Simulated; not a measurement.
# Fe2Ge2Er, r2SCAN +U: a self-consistent calculation at fixed positions

Program: an electronic-structure code (development build), plane waves with its own PAW datasets. The cell is a slab in vacuum. It was generated, and needn't be a real material.

## Input

Lengths are in Å, energies in eV and positions fractional. Keys for the starting density, mixing and convergence are left out.

```yaml
crystal:
  lattice:
    - [3.990958, 0.0, 0.0]
    - [0.022901, -3.986164, 0.0]
    - [0.0, 0.0, 21.04893902]
  atoms:
    - { symbol: Fe, position: [0.576023, 0.067276, 0.5295464] }
    - { symbol: Fe, position: [0.071978, 0.562885, 0.53240625] }
    - { symbol: Ge, position: [0.565616, 0.559645, 0.46735272] }
    - { symbol: Ge, position: [0.086988, 0.059323, 0.59617917] }
    - { symbol: Er, position: [0.058719, 0.071989, 0.40382083] }
kpoints:
  mp_grid: { grid: [5, 5, 1], shift: [0.0, 0.0, 0.0] }
magnetization:
  spin_polarized: false
scf:
  occupations: { method: fermi_dirac }
hamiltonian:
  pseudopotentials: { kind: paw }
  xc: r2scan
  hubbard:
    projectors: all-electron-ortho-atomic
    sites:
      - { species: Er, l: f, u_eff: 5.09 }
      - { species: Fe, l: d, u_eff: 4.5 }
efield:
  axis: 3
  dipole_correction: true
basis:
  ecutwfc: 500
```

## Result

- Free energy: -29663.0211 eV per cell, -5932.6042 eV per atom (its zero depends on the PAW datasets)
- Energy extrapolated to zero smearing: -29662.9911 eV per cell
- Valence electrons: 82
- k-points at the start of the run: 13
- Spin: not polarised

Electrons near each atom are the smooth valence density's integral over a sphere (radii in Å: Fe 1.40, Ge 1.40, Er 1.40). The spheres may overlap, only waves up to 11 Å⁻¹ are summed, and the values aren't ionic charges.

| Atom | Electrons |
|---|---|
| Fe 1 | 15.73 |
| Fe 2 | 15.72 |
| Ge 3 | 13.26 |
| Ge 4 | 12.93 |
| Er 5 | 19.99 |

Eigenvalues of the Hubbard occupation matrices (for one spin):

- Fe 1 3d: 0.20 0.49 0.89 0.91 0.94
- Fe 2 3d: 0.18 0.51 0.89 0.91 0.94
- Er 5 4f: 0.00 0.99 1.00 1.00 1.00 1.00 1.00

Long-wave Fourier components of the smooth valence density, as its integral over the cell times exp(-iG·r), in electrons:

| h k l | d, Å | Re | Im |
|---|---|---|---|
| 0 0 1 | 21.049 | -74.1 | -1.12 |
| 0 0 2 | 10.524 | 53.4 | 0.66 |
| 0 0 3 | 7.016 | -27.7 | 2.04 |
| 0 0 4 | 5.262 | 5.43 | -6.49 |
| 0 0 5 | 4.210 | 7.68 | 11.4 |
| 1 0 0 | 3.991 | 15.0 | -7.04 |
| 0 1 0 | 3.986 | 14.9 | -7.63 |
| 1 0 1 | 3.921 | -9.95 | 3.80 |
| 1 0 -1 | 3.921 | -11.5 | 6.23 |
| 0 1 1 | 3.917 | -11.7 | 4.84 |
| 0 1 -1 | 3.917 | -9.53 | 6.54 |
| 1 0 2 | 3.732 | -1.87 | 1.48 |
| 1 0 -2 | 3.732 | 1.20 | -1.11 |
| 0 1 2 | 3.728 | 1.22 | 0.11 |

This state isn't known to be the ground state.
